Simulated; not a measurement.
# Sm2Pd2K2O6, PBE: a self-consistent calculation at fixed positions

Program: an electronic-structure code (development build), plane waves with its own PAW datasets. The cell is strained, with displaced atoms. It was generated, and needn't be a real material.

## Input

Lengths are in Å, energies in eV and positions fractional. Keys for the starting density, mixing and convergence are left out.

```yaml
crystal:
  lattice:
    - [-0.00015, 4.031082, 0.042426]
    - [6.543367, -2.015791, -0.067032]
    - [1.908144, -0.076759, -6.936053]
  atoms:
    - { symbol: Sm, position: [0.657489, 0.31987, 0.917936] }
    - { symbol: Sm, position: [0.341093, 0.694625, 0.119002] }
    - { symbol: Pd, position: [0.010037, 0.018638, 0.206525] }
    - { symbol: Pd, position: [0.990987, 0.972703, 0.784182] }
    - { symbol: K, position: [0.348621, 0.701712, 0.564426] }
    - { symbol: K, position: [0.631614, 0.286154, 0.434371] }
    - { symbol: O, position: [0.816875, 0.641061, 0.871975] }
    - { symbol: O, position: [0.17989, 0.329458, 0.148141] }
    - { symbol: O, position: [0.501035, 0.961898, 0.817543] }
    - { symbol: O, position: [0.4923, 0.009303, 0.201808] }
    - { symbol: O, position: [0.161311, 0.304175, 0.710691] }
    - { symbol: O, position: [0.807142, 0.688906, 0.296789] }
kpoints:
  mp_grid: { grid: [5, 3, 3], shift: [0.5, 0.0, 0.5] }
magnetization:
  spin_polarized: false
scf:
  occupations: { method: fermi_dirac }
  lower_state_search: "off"
hamiltonian:
  pseudopotentials: { kind: paw }
  xc: pbe
basis:
  ecutwfc: 420
```

## Result

- Free energy: -36913.0431 eV per cell, -3076.0869 eV per atom (its zero depends on the PAW datasets)
- Energy extrapolated to zero smearing: -36912.2850 eV per cell
- Valence electrons: 122
- k-points at the start of the run: 23
- Spin: not polarised

Electrons near each atom are the smooth valence density's integral over a sphere (radii in Å: Sm 1.40, Pd 1.40, K 1.40, O 0.95). The spheres may overlap, only waves up to 11 Å⁻¹ are summed, and the values aren't ionic charges.

| Atom | Electrons |
|---|---|
| Sm 1 | 13.82 |
| Sm 2 | 13.78 |
| Pd 3 | 17.70 |
| Pd 4 | 17.51 |
| K 5 | 7.92 |
| K 6 | 7.92 |
| O 7 | 5.66 |
| O 8 | 5.65 |
| O 9 | 5.66 |
| O 10 | 5.71 |
| O 11 | 5.58 |
| O 12 | 5.64 |

Long-wave Fourier components of the smooth valence density, as its integral over the cell times exp(-iG·r), in electrons:

| h k l | d, Å | Re | Im |
|---|---|---|---|
| 0 0 1 | 6.921 | 24.2 | -3.02 |
| 0 1 0 | 6.297 | 18.4 | 1.51 |
| 0 1 1 | 5.454 | 9.40 | -1.15 |
| 0 1 -1 | 4.132 | -0.99 | -0.25 |
| 1 0 0 | 3.845 | 6.45 | -0.36 |
| 1 -1 0 | 3.832 | 10.2 | -0.78 |
| 1 -1 -1 | 3.510 | -4.27 | -2.53 |
| 0 0 2 | 3.461 | -26.0 | -1.15 |
| 0 1 2 | 3.455 | -20.3 | -5.37 |
| 1 0 1 | 3.454 | -3.97 | 3.74 |
| 1 0 -1 | 3.275 | 7.97 | -0.71 |
| 1 -1 1 | 3.215 | 6.70 | -1.16 |
| 0 2 1 | 3.214 | -7.41 | 5.04 |
| 0 2 0 | 3.148 | -0.53 | 2.39 |

This state isn't known to be the ground state.
